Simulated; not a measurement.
# CoHf, a composed functional: a self-consistent calculation at fixed positions

Program: an electronic-structure code (development build), plane waves with its own PAW datasets. The cell is a known structure type with other elements put in, at an estimated volume. It was generated, and needn't be a real material.

## Input

Lengths are in Å, energies in eV and positions fractional. Keys for the starting density, mixing and convergence are left out.

```yaml
crystal:
  lattice:
    - [3.303645, 0.0, 0.0]
    - [0.0, 3.303645, 0.0]
    - [0.0, 0.0, 3.303645]
  atoms:
    - { symbol: Co, position: [0.0, 0.0, 0.0] }
    - { symbol: Hf, position: [0.5, 0.5, 0.5] }
kpoints:
  mp_grid: { grid: [4, 4, 4], shift: [0, 0, 0] }
magnetization:
  spin_polarized: false
scf:
  occupations: { method: fermi_dirac }
hamiltonian:
  pseudopotentials: { kind: paw }
  xc: { preset: r2scan0, exx: 0.34 }
basis:
  ecutwfc: 500
```

## Result

The hybrid ran on the mesh above. Its free energy and density were then corrected to a 5×5×5 mesh, by adding the change that an r2SCAN run showed between the two meshes.

- Free energy: -20853.7001 eV per cell, -10426.8501 eV per atom (its zero depends on the PAW datasets)
- Valence electrons: 43
- k-points at the start of the run: 10
- Spin: not polarised

Electrons near each atom are the smooth valence density's integral over a sphere (radii in Å: Co 1.39, Hf 1.40). The spheres may overlap, only waves up to 11 Å⁻¹ are summed, and the values aren't ionic charges.

| Atom | Electrons |
|---|---|
| Co 1 | 16.62 |
| Hf 2 | 23.59 |

Long-wave Fourier components of the smooth valence density, as its integral over the cell times exp(-iG·r), in electrons:

| h k l | d, Å | Re | Im |
|---|---|---|---|
| 0 0 1 | 3.304 | -5.02 | 0.00 |
| 0 1 0 | 3.304 | -5.02 | 0.00 |
| 1 0 0 | 3.304 | -5.02 | 0.00 |
| 0 1 1 | 2.336 | 25.0 | 0.00 |
| 0 1 -1 | 2.336 | 25.0 | 0.00 |
| 1 0 1 | 2.336 | 25.0 | 0.00 |
| 1 0 -1 | 2.336 | 25.0 | 0.00 |
| 1 1 0 | 2.336 | 25.0 | 0.00 |
| 1 -1 0 | 2.336 | 25.0 | 0.00 |
| 1 1 1 | 1.907 | -2.42 | 0.00 |
| 1 1 -1 | 1.907 | -2.42 | 0.00 |
| 1 -1 1 | 1.907 | -2.42 | 0.00 |
| 1 -1 -1 | 1.907 | -2.42 | 0.00 |
| 0 0 2 | 1.652 | 17.3 | 0.00 |

This state isn't known to be the ground state.
